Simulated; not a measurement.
# Cs2InNaF6, PBE: a self-consistent calculation at fixed positions

Program: an electronic-structure code (development build), plane waves with its own PAW datasets. The cell is strained, with displaced atoms. It was generated, and needn't be a real material.

## Input

Lengths are in Å, energies in eV and positions fractional. Keys for the starting density, mixing and convergence are left out.

```yaml
crystal:
  lattice:
    - [-0.008736, 4.48343, 4.533364]
    - [4.457991, 0.04308, 4.481549]
    - [4.514891, 4.488514, -0.01382]
  atoms:
    - { symbol: Cs, position: [0.25366, 0.253824, 0.253257] }
    - { symbol: Cs, position: [0.755144, 0.748314, 0.750576] }
    - { symbol: In, position: [0.990301, 0.01146, 0.007143] }
    - { symbol: Na, position: [0.501098, 0.497969, 0.498005] }
    - { symbol: F, position: [0.782669, 0.217146, 0.230182] }
    - { symbol: F, position: [0.230018, 0.78, 0.219335] }
    - { symbol: F, position: [0.231147, 0.764669, 0.768685] }
    - { symbol: F, position: [0.768958, 0.233644, 0.776205] }
    - { symbol: F, position: [0.223956, 0.241031, 0.766087] }
    - { symbol: F, position: [0.773575, 0.774135, 0.225123] }
kpoints:
  mp_grid: { grid: [4, 4, 4], shift: [0.0, 0.0, 0.0] }
magnetization:
  spin_polarized: false
scf:
  occupations: { method: fermi_dirac }
  lower_state_search: "off"
hamiltonian:
  pseudopotentials: { kind: paw }
  xc: pbe
basis:
  ecutwfc: 420
```

## Result

- Free energy: -23286.2543 eV per cell, -2328.6254 eV per atom (its zero depends on the PAW datasets)
- Energy extrapolated to zero smearing: -23286.2543 eV per cell
- Valence electrons: 82
- k-points at the start of the run: 36
- Spin: not polarised

Electrons near each atom are the smooth valence density's integral over a sphere (radii in Å: Cs 1.40, In 1.40, Na 1.40, F 0.96). The spheres may overlap, only waves up to 11 Å⁻¹ are summed, and the values aren't ionic charges.

| Atom | Electrons |
|---|---|
| Cs 1 | 6.71 |
| Cs 2 | 6.71 |
| In 3 | 11.97 |
| Na 4 | 8.24 |
| F 5 | 6.76 |
| F 6 | 6.72 |
| F 7 | 6.69 |
| F 8 | 6.72 |
| F 9 | 6.71 |
| F 10 | 6.72 |

Long-wave Fourier components of the smooth valence density, as its integral over the cell times exp(-iG·r), in electrons:

| h k l | d, Å | Re | Im |
|---|---|---|---|
| 0 0 1 | 5.213 | 7.98 | -0.42 |
| 1 0 0 | 5.205 | 8.27 | 0.55 |
| 1 1 1 | 5.192 | 7.88 | -0.73 |
| 0 1 0 | 5.126 | 7.42 | -0.82 |
| 1 1 0 | 4.514 | 19.8 | 0.47 |
| 0 1 1 | 4.490 | 19.8 | -2.11 |
| 1 0 1 | 4.464 | 20.0 | 0.35 |
| 1 0 -1 | 3.207 | 10.9 | 1.21 |
| 2 1 1 | 3.188 | 10.8 | -0.38 |
| 1 1 2 | 3.183 | 10.8 | -0.91 |
| 0 1 -1 | 3.160 | 10.8 | 1.89 |
| 1 2 1 | 3.160 | 10.5 | -2.07 |
| 1 -1 0 | 3.149 | 10.7 | 1.97 |
| 2 1 0 | 2.733 | -0.81 | 0.40 |

This state isn't known to be the ground state.
